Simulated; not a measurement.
# Pd6Zn2, r2SCAN: a self-consistent calculation at fixed positions

Program: an electronic-structure code (development build), plane waves with its own PAW datasets. The cell is a known structure type with other elements put in, at an estimated volume. It was generated, and needn't be a real material.

## Input

Lengths are in Å, energies in eV and positions fractional. Keys for the starting density, mixing and convergence are left out.

```yaml
crystal:
  lattice:
    - [4.78549286, 0.0, 0.0]
    - [0.0, 4.78549286, 0.0]
    - [0.0, 0.0, 4.78549286]
  atoms:
    - { symbol: Pd, position: [0.25, 0.0, 0.5] }
    - { symbol: Pd, position: [0.5, 0.75, 0.0] }
    - { symbol: Pd, position: [0.75, 0.0, 0.5] }
    - { symbol: Pd, position: [0.5, 0.25, 0.0] }
    - { symbol: Pd, position: [0.0, 0.5, 0.75] }
    - { symbol: Pd, position: [0.0, 0.5, 0.25] }
    - { symbol: Zn, position: [0.0, 0.0, 0.0] }
    - { symbol: Zn, position: [0.5, 0.5, 0.5] }
kpoints:
  mp_grid: { grid: [4, 4, 4], shift: [0.5, 0.5, 0.5] }
magnetization:
  spin_polarized: false
scf:
  occupations: { method: fermi_dirac, width: 0.0581 }
  lower_state_search: "off"
hamiltonian:
  pseudopotentials: { kind: paw }
  xc: r2scan
basis:
  ecutwfc: 500
```

## Result

- Free energy: -48566.7743 eV per cell, -6070.8468 eV per atom (its zero depends on the PAW datasets)
- Energy extrapolated to zero smearing: -48566.7335 eV per cell
- Valence electrons: 132
- k-points at the start of the run: 4
- Spin: not polarised

Electrons near each atom are the smooth valence density's integral over a sphere (radii in Å: Pd 1.40, Zn 1.40). The spheres may overlap, only waves up to 11 Å⁻¹ are summed, and the values aren't ionic charges.

| Atom | Electrons |
|---|---|
| Pd 1 | 17.64 |
| Pd 2 | 17.64 |
| Pd 3 | 17.64 |
| Pd 4 | 17.64 |
| Pd 5 | 17.64 |
| Pd 6 | 17.64 |
| Zn 7 | 11.54 |
| Zn 8 | 11.54 |

Long-wave Fourier components of the smooth valence density, as its integral over the cell times exp(-iG·r), in electrons:

| h k l | d, Å | Re | Im |
|---|---|---|---|
| 0 1 1 | 3.384 | -7.51 | 0.00 |
| 0 1 -1 | 3.384 | -7.51 | 0.00 |
| 1 0 1 | 3.384 | -7.51 | 0.00 |
| 1 0 -1 | 3.384 | -7.51 | 0.00 |
| 1 1 0 | 3.384 | -7.51 | 0.00 |
| 1 -1 0 | 3.384 | -7.51 | 0.00 |
| 0 0 2 | 2.393 | 33.4 | 0.00 |
| 0 2 0 | 2.393 | 33.4 | 0.00 |
| 2 0 0 | 2.393 | 33.4 | 0.00 |
| 0 1 2 | 2.140 | 32.7 | 0.00 |
| 0 1 -2 | 2.140 | 32.7 | 0.00 |
| 0 2 1 | 2.140 | -32.7 | 0.00 |
| 0 2 -1 | 2.140 | -32.7 | 0.00 |
| 1 0 2 | 2.140 | -32.7 | 0.00 |

This state isn't known to be the ground state.
